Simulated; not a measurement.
# VMo2, r2SCAN: a self-consistent calculation at fixed positions

Program: an electronic-structure code (development build), plane waves with its own PAW datasets. The cell is a known structure type with other elements put in, at an estimated volume. It was generated, and needn't be a real material.

## Input

Lengths are in Å, energies in eV and positions fractional. Keys for the starting density, mixing and convergence are left out.

```yaml
crystal:
  lattice:
    - [0.0, 2.79860408, 2.79860408]
    - [2.79860408, 0.0, 2.79860408]
    - [2.79860408, 2.79860408, 0.0]
  atoms:
    - { symbol: V, position: [0.0, 0.0, 0.0] }
    - { symbol: Mo, position: [0.25, 0.25, 0.25] }
    - { symbol: Mo, position: [0.75, 0.75, 0.75] }
kpoints:
  mp_grid: { grid: [6, 6, 6], shift: [0.0, 0.0, 0.0] }
magnetization:
  spin_polarized: false
scf:
  occupations: { method: fermi_dirac, width: 0.0152 }
  lower_state_search: "off"
hamiltonian:
  pseudopotentials: { kind: paw }
  xc: r2scan
basis:
  ecutwfc: 500
```

## Result

- Free energy: -12848.9548 eV per cell, -4282.9849 eV per atom (its zero depends on the PAW datasets)
- Energy extrapolated to zero smearing: -12848.9524 eV per cell
- Valence electrons: 41
- k-points at the start of the run: 16
- Spin: not polarised

Electrons near each atom are the smooth valence density's integral over a sphere (radii in Å: V 1.40, Mo 1.40). The spheres may overlap, only waves up to 11 Å⁻¹ are summed, and the values aren't ionic charges.

| Atom | Electrons |
|---|---|
| V 1 | 13.54 |
| Mo 2 | 13.18 |
| Mo 3 | 13.18 |

Long-wave Fourier components of the smooth valence density, as its integral over the cell times exp(-iG·r), in electrons:

| h k l | d, Å | Re | Im |
|---|---|---|---|
| 0 0 1 | 3.232 | 8.88 | 0.00 |
| 0 1 0 | 3.232 | 8.88 | 0.00 |
| 1 0 0 | 3.232 | 8.88 | 0.00 |
| 1 1 1 | 3.232 | 8.88 | 0.00 |
| 0 1 1 | 2.799 | -6.35 | 0.00 |
| 1 0 1 | 2.799 | -6.35 | 0.00 |
| 1 1 0 | 2.799 | -6.35 | 0.00 |
| 0 1 -1 | 1.979 | 14.2 | 0.00 |
| 1 0 -1 | 1.979 | 14.2 | 0.00 |
| 1 1 2 | 1.979 | 14.2 | 0.00 |
| 1 2 1 | 1.979 | 14.2 | 0.00 |
| 1 -1 0 | 1.979 | 14.2 | 0.00 |
| 2 1 1 | 1.979 | 14.2 | 0.00 |
| 0 1 2 | 1.688 | 4.42 | 0.00 |

This state isn't known to be the ground state.
